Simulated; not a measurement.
# Ag2O2S2La2, r2SCAN: a self-consistent calculation at fixed positions

Program: an electronic-structure code (development build), plane waves with its own PAW datasets. The cell matches entry 2105344 of the Crystallography Open Database, at 0.988 times its volume per atom.

## Input

Lengths are in Å, energies in eV and positions fractional. Keys for the starting density, mixing and convergence are left out.

```yaml
crystal:
  lattice:
    - [4.03421456, 0.0, 0.0]
    - [0.0, 4.03421456, 0.0]
    - [0.0, 0.0, 9.00376923]
  atoms:
    - { symbol: Ag, position: [0.75, 0.25, 0.5] }
    - { symbol: Ag, position: [0.25, 0.75, 0.5] }
    - { symbol: O, position: [0.75, 0.25, 0.0] }
    - { symbol: O, position: [0.25, 0.75, 0.0] }
    - { symbol: S, position: [0.25, 0.25, 0.6929] }
    - { symbol: S, position: [0.75, 0.75, 0.3071] }
    - { symbol: La, position: [0.25, 0.25, 0.1356] }
    - { symbol: La, position: [0.75, 0.75, 0.8644] }
kpoints:
  mp_grid: { grid: [5, 5, 2], shift: [0.5, 0.5, 0.5] }
magnetization:
  spin_polarized: false
scf:
  occupations: { method: gaussian, width: 0.0699 }
  lower_state_search: "off"
hamiltonian:
  pseudopotentials: { kind: paw }
  xc: r2scan
basis:
  ecutwfc: 500
```

## Result

- Free energy: -30698.6164 eV per cell, -3837.3271 eV per atom (its zero depends on the PAW datasets)
- Energy extrapolated to zero smearing: -30698.6164 eV per cell
- Valence electrons: 84
- k-points at the start of the run: 6
- Spin: not polarised

Electrons near each atom are the smooth valence density's integral over a sphere (radii in Å: Ag 1.40, O 0.95, S 1.32, La 1.40). The spheres may overlap, only waves up to 11 Å⁻¹ are summed, and the values aren't ionic charges.

| Atom | Electrons |
|---|---|
| Ag 1 | 18.10 |
| Ag 2 | 18.10 |
| O 3 | 5.77 |
| O 4 | 5.77 |
| S 5 | 5.36 |
| S 6 | 5.36 |
| La 7 | 8.26 |
| La 8 | 8.26 |

Long-wave Fourier components of the smooth valence density, as its integral over the cell times exp(-iG·r), in electrons:

| h k l | d, Å | Re | Im |
|---|---|---|---|
| 0 0 1 | 9.004 | -15.5 | 0.00 |
| 0 0 2 | 4.502 | 34.0 | 0.00 |
| 0 1 1 | 3.682 | -1.43 | 0.00 |
| 0 1 -1 | 3.682 | 1.43 | 0.00 |
| 1 0 1 | 3.682 | -1.43 | 0.00 |
| 1 0 -1 | 3.682 | 1.43 | 0.00 |
| 0 1 2 | 3.004 | -11.5 | 0.00 |
| 0 1 -2 | 3.004 | 11.5 | 0.00 |
| 1 0 2 | 3.004 | -11.5 | 0.00 |
| 1 0 -2 | 3.004 | 11.5 | 0.00 |
| 0 0 3 | 3.001 | -18.2 | 0.00 |
| 1 1 0 | 2.853 | 21.1 | 0.00 |
| 1 -1 0 | 2.853 | -21.1 | 0.00 |
| 1 1 1 | 2.719 | -17.8 | 0.00 |

This state isn't known to be the ground state.
